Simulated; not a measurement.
# O6PtNa2H6, a composed functional: a self-consistent calculation at fixed positions

Program: an electronic-structure code (development build), plane waves with its own PAW datasets. The cell is strained, with displaced atoms. It was generated, and needn't be a real material.

## Input

Lengths are in Å, energies in eV and positions fractional. Keys for the starting density, mixing and convergence are left out.

```yaml
crystal:
  lattice:
    - [2.954023, 5.015196, 0.034414]
    - [-3.073329, 5.084077, 0.048711]
    - [-0.011659, 0.039136, 4.523688]
  atoms:
    - { symbol: O, position: [0.287903, 0.723459, 0.26055] }
    - { symbol: O, position: [0.976598, 0.292739, 0.256074] }
    - { symbol: O, position: [0.722658, 0.980299, 0.254099] }
    - { symbol: O, position: [0.697625, 0.270649, 0.760076] }
    - { symbol: O, position: [0.020022, 0.713315, 0.738913] }
    - { symbol: O, position: [0.272655, 0.021567, 0.741983] }
    - { symbol: Pt, position: [0.002281, 0.010541, 0.992068] }
    - { symbol: Na, position: [0.334936, 0.331789, 0.993334] }
    - { symbol: Na, position: [0.665415, 0.662276, 0.005287] }
    - { symbol: H, position: [0.352608, 0.79037, 0.416742] }
    - { symbol: H, position: [0.858953, 0.338785, 0.415814] }
    - { symbol: H, position: [0.793309, 0.861739, 0.4054] }
    - { symbol: H, position: [0.655147, 0.203342, 0.589232] }
    - { symbol: H, position: [0.151754, 0.661612, 0.592506] }
    - { symbol: H, position: [0.197208, 0.144595, 0.600457] }
kpoints:
  mp_grid: { grid: [4, 4, 4], shift: [0.0, 0.0, 0.0] }
magnetization:
  spin_polarized: false
scf:
  occupations: { method: fermi_dirac }
  lower_state_search: "off"
hamiltonian:
  pseudopotentials: { kind: paw }
  xc: { exchange: { slater: 0.22, pbe: 0.78 }, correlation: lda }
basis:
  ecutwfc: 420
```

## Result

- Free energy: -19039.1019 eV per cell, -1269.2735 eV per atom (its zero depends on the PAW datasets)
- Energy extrapolated to zero smearing: -19039.1019 eV per cell
- Valence electrons: 78
- k-points at the start of the run: 36
- Spin: not polarised

Electrons near each atom are the smooth valence density's integral over a sphere (radii in Å: O 0.95, Pt 1.40, Na 1.40, H 0.66). The spheres may overlap, only waves up to 11 Å⁻¹ are summed, and the values aren't ionic charges.

| Atom | Electrons |
|---|---|
| O 1 | 5.83 |
| O 2 | 5.89 |
| O 3 | 5.89 |
| O 4 | 5.88 |
| O 5 | 5.86 |
| O 6 | 5.96 |
| Pt 7 | 17.32 |
| Na 8 | 8.42 |
| Na 9 | 8.38 |
| H 10 | 1.04 |
| H 11 | 1.14 |
| H 12 | 1.20 |
| H 13 | 1.08 |
| H 14 | 1.14 |
| H 15 | 1.24 |

Long-wave Fourier components of the smooth valence density, as its integral over the cell times exp(-iG·r), in electrons:

| h k l | d, Å | Re | Im |
|---|---|---|---|
| 0 1 0 | 5.228 | 14.0 | -1.15 |
| 1 0 0 | 5.122 | 13.3 | -0.24 |
| 1 1 0 | 5.048 | 14.1 | -0.60 |
| 0 0 1 | 4.523 | 24.7 | 0.77 |
| 0 1 1 | 3.442 | 6.57 | -0.76 |
| 0 1 -1 | 3.399 | 1.46 | -2.59 |
| 1 0 1 | 3.398 | 6.49 | 0.87 |
| 1 1 1 | 3.397 | 2.03 | -0.31 |
| 1 0 -1 | 3.383 | 1.05 | 0.25 |
| 1 1 -1 | 3.341 | 6.97 | -1.65 |
| 1 -1 0 | 3.013 | 11.0 | 0.06 |
| 1 2 0 | 2.968 | 10.4 | -0.79 |
| 2 1 0 | 2.910 | 11.0 | -1.43 |
| 0 2 0 | 2.614 | -5.19 | -1.60 |

This state isn't known to be the ground state.
